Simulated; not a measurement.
# Li2Ti2O6, a composed functional: a self-consistent calculation at fixed positions

Program: an electronic-structure code (development build), plane waves with its own PAW datasets. The cell is a known structure type with other elements put in, at an estimated volume. It was generated, and needn't be a real material.

## Input

Lengths are in Å, energies in eV and positions fractional. Keys for the starting density, mixing and convergence are left out.

```yaml
crystal:
  lattice:
    - [2.536351, 4.393088, 0.0]
    - [-2.536351, 4.393088, 0.0]
    - [0.0, -2.928722, 4.676922]
  atoms:
    - { symbol: Li, position: [0.3565, 0.3565, 0.0695] }
    - { symbol: Li, position: [0.6435, 0.6435, 0.9305] }
    - { symbol: Ti, position: [0.14696, 0.14696, 0.44088] }
    - { symbol: Ti, position: [0.85304, 0.85304, 0.55912] }
    - { symbol: O, position: [0.56343, 0.95053, 0.73437] }
    - { symbol: O, position: [0.22041, 0.56343, 0.73437] }
    - { symbol: O, position: [0.95053, 0.22041, 0.73437] }
    - { symbol: O, position: [0.43657, 0.04947, 0.26563] }
    - { symbol: O, position: [0.77959, 0.43657, 0.26563] }
    - { symbol: O, position: [0.04947, 0.77959, 0.26563] }
kpoints:
  mp_grid: { grid: [4, 4, 4], shift: [0.0, 0.0, 0.0] }
magnetization:
  spin_polarized: false
scf:
  occupations: { method: gaussian, width: 0.0686 }
  lower_state_search: "off"
hamiltonian:
  pseudopotentials: { kind: paw }
  xc: { exchange: { slater: 0.59, rpw86: 0.41 }, correlation: lda }
total_charge: 1
basis:
  ecutwfc: 420
```

## Result

- Free energy: -8793.9129 eV per cell, -879.3913 eV per atom (its zero depends on the PAW datasets)
- Energy extrapolated to zero smearing: -8793.8981 eV per cell
- Valence electrons: 65
- k-points at the start of the run: 14
- Spin: not polarised

Electrons near each atom are the smooth valence density's integral over a sphere (radii in Å: Li 1.40, Ti 1.40, O 0.95). The spheres may overlap, only waves up to 11 Å⁻¹ are summed, and the values aren't ionic charges.

| Atom | Electrons |
|---|---|
| Li 1 | 3.11 |
| Li 2 | 3.11 |
| Ti 3 | 12.02 |
| Ti 4 | 12.02 |
| O 5 | 5.56 |
| O 6 | 5.56 |
| O 7 | 5.56 |
| O 8 | 5.56 |
| O 9 | 5.56 |
| O 10 | 5.56 |

Long-wave Fourier components of the smooth valence density, as its integral over the cell times exp(-iG·r), in electrons:

| h k l | d, Å | Re | Im |
|---|---|---|---|
| 0 0 1 | 4.677 | -16.2 | 0.00 |
| 0 1 0 | 4.192 | 10.1 | 0.00 |
| 1 1 -1 | 4.192 | 10.1 | 0.00 |
| 1 0 0 | 4.192 | 10.1 | 0.00 |
| 1 1 0 | 3.723 | -8.49 | 0.00 |
| 0 1 -1 | 3.723 | -8.49 | 0.00 |
| 1 0 -1 | 3.723 | -8.49 | 0.00 |
| 1 1 -2 | 2.741 | -12.4 | 0.00 |
| 0 1 1 | 2.741 | -12.4 | 0.00 |
| 1 0 1 | 2.741 | -12.4 | 0.00 |
| 1 2 -1 | 2.536 | 4.63 | 0.00 |
| 1 -1 0 | 2.536 | 4.63 | 0.00 |
| 2 1 -1 | 2.536 | 4.63 | 0.00 |
| 1 1 1 | 2.365 | -1.59 | 0.00 |

This state isn't known to be the ground state.
